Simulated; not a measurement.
# EuCuGa3, r2SCAN: a self-consistent calculation at fixed positions

Program: an electronic-structure code (development build), plane waves with its own PAW datasets. The cell is disordered. It was generated, and needn't be a real material.

## Input

Lengths are in Å, energies in eV and positions fractional. Keys for the starting density, mixing and convergence are left out.

```yaml
crystal:
  lattice:
    - [4.153602, -1.120584, 0.324746]
    - [-0.203043, 5.204298, 0.207943]
    - [0.540743, 0.262592, 5.036713]
  atoms:
    - { symbol: Eu, position: [0.505432, 0.682014, 0.615039] }
    - { symbol: Cu, position: [0.861904, 0.382455, 0.972618] }
    - { symbol: Ga, position: [0.786389, 0.258646, 0.506452] }
    - { symbol: Ga, position: [0.132764, 0.800004, 0.191823] }
    - { symbol: Ga, position: [0.301681, 0.300521, 0.217292] }
kpoints:
  mp_grid: { grid: [5, 4, 4], shift: [0.0, 0.5, 0.0] }
magnetization:
  spin_polarized: false
scf:
  occupations: { method: fermi_dirac }
  lower_state_search: standard
hamiltonian:
  pseudopotentials: { kind: paw }
  xc: r2scan
basis:
  ecutwfc: 500
```

## Result

- Free energy: -26774.9327 eV per cell, -5354.9865 eV per atom (its zero depends on the PAW datasets)
- Energy extrapolated to zero smearing: -26774.8484 eV per cell
- Valence electrons: 75
- k-points at the start of the run: 40
- Spin: not polarised

Electrons near each atom are the smooth valence density's integral over a sphere (radii in Å: Eu 1.40, Cu 1.40, Ga 1.40). The spheres may overlap, only waves up to 11 Å⁻¹ are summed, and the values aren't ionic charges.

| Atom | Electrons |
|---|---|
| Eu 1 | 14.76 |
| Cu 2 | 18.60 |
| Ga 3 | 12.16 |
| Ga 4 | 11.98 |
| Ga 5 | 12.21 |

Long-wave Fourier components of the smooth valence density, as its integral over the cell times exp(-iG·r), in electrons:

| h k l | d, Å | Re | Im |
|---|---|---|---|
| 0 0 1 | 4.952 | 1.96 | -9.16 |
| 0 1 0 | 4.931 | -18.8 | -10.6 |
| 1 0 0 | 4.041 | 4.65 | 5.35 |
| 0 1 1 | 3.776 | -12.0 | -11.8 |
| 1 -1 0 | 3.756 | -15.6 | 0.99 |
| 1 0 1 | 3.490 | -1.07 | -11.1 |
| 0 1 -1 | 3.268 | -2.44 | -1.56 |
| 1 -1 1 | 3.108 | -21.5 | -17.8 |
| 1 -1 -1 | 2.889 | 4.37 | -7.67 |
| 1 0 -1 | 2.864 | 32.2 | 4.97 |
| 1 1 0 | 2.734 | 13.0 | -15.7 |
| 1 1 1 | 2.645 | 7.08 | -1.01 |
| 1 -2 0 | 2.478 | 4.50 | -12.3 |
| 0 0 2 | 2.476 | 8.09 | -12.6 |

This state isn't known to be the ground state.
